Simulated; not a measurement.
# O2NaTl, a composed functional: a self-consistent calculation at fixed positions

Program: an electronic-structure code (development build), plane waves with its own PAW datasets. The cell matches entry 1538285 of the Crystallography Open Database, at 1.049 times its volume per atom.

## Input

Lengths are in Å, energies in eV and positions fractional. Keys for the starting density, mixing and convergence are left out.

```yaml
crystal:
  lattice:
    - [1.701934, 2.947831, 0.0]
    - [-1.701934, 2.947831, 0.0]
    - [0.0, -1.965221, 5.58844]
  atoms:
    - { symbol: O, position: [0.25, 0.25, 0.75] }
    - { symbol: O, position: [0.75, 0.75, 0.25] }
    - { symbol: Na, position: [0.5, 0.5, 0.5] }
    - { symbol: Tl, position: [0.0, 0.0, 0.0] }
kpoints:
  mp_grid: { grid: [4, 4, 2], shift: [0, 0, 0] }
magnetization:
  spin_polarized: false
scf:
  occupations: { method: fermi_dirac, width: 0.0381 }
hamiltonian:
  pseudopotentials: { kind: paw }
  xc:
    exchange: pbe
    correlation: pbe
    exx: { coeff: 0.439, omega: 0.301 }
basis:
  ecutwfc: 420
```

## Result

The hybrid ran on the mesh above. Its free energy and density were then corrected to a 6×6×3 mesh, by adding the change that a PBE run showed between the two meshes.

- Free energy: -14069.3053 eV per cell, -3517.3263 eV per atom (its zero depends on the PAW datasets)
- Valence electrons: 34
- k-points at the start of the run: 14
- Spin: not polarised

Electrons near each atom are the smooth valence density's integral over a sphere (radii in Å: O 0.95, Na 1.40, Tl 1.40). The spheres may overlap, only waves up to 11 Å⁻¹ are summed, and the values aren't ionic charges.

| Atom | Electrons |
|---|---|
| O 1 | 5.57 |
| O 2 | 5.57 |
| Na 3 | 8.41 |
| Tl 4 | 11.06 |

Long-wave Fourier components of the smooth valence density, as its integral over the cell times exp(-iG·r), in electrons:

| h k l | d, Å | Re | Im |
|---|---|---|---|
| 0 0 1 | 5.588 | 2.37 | 0.00 |
| 0 1 0 | 2.903 | 0.06 | 0.00 |
| 1 1 -1 | 2.903 | 0.06 | 0.00 |
| 1 0 0 | 2.903 | 0.06 | 0.00 |
| 0 0 2 | 2.794 | 4.28 | 0.00 |
| 0 1 -1 | 2.781 | 4.24 | 0.00 |
| 1 1 0 | 2.781 | 4.24 | 0.00 |
| 1 0 -1 | 2.781 | 4.24 | 0.00 |
| 0 1 1 | 2.411 | 18.9 | 0.00 |
| 1 0 1 | 2.411 | 18.9 | 0.00 |
| 1 1 -2 | 2.411 | 18.9 | 0.00 |
| 1 1 1 | 2.214 | -1.05 | 0.00 |
| 0 1 -2 | 2.214 | -1.05 | 0.00 |
| 1 0 -2 | 2.214 | -1.05 | 0.00 |

This state isn't known to be the ground state.
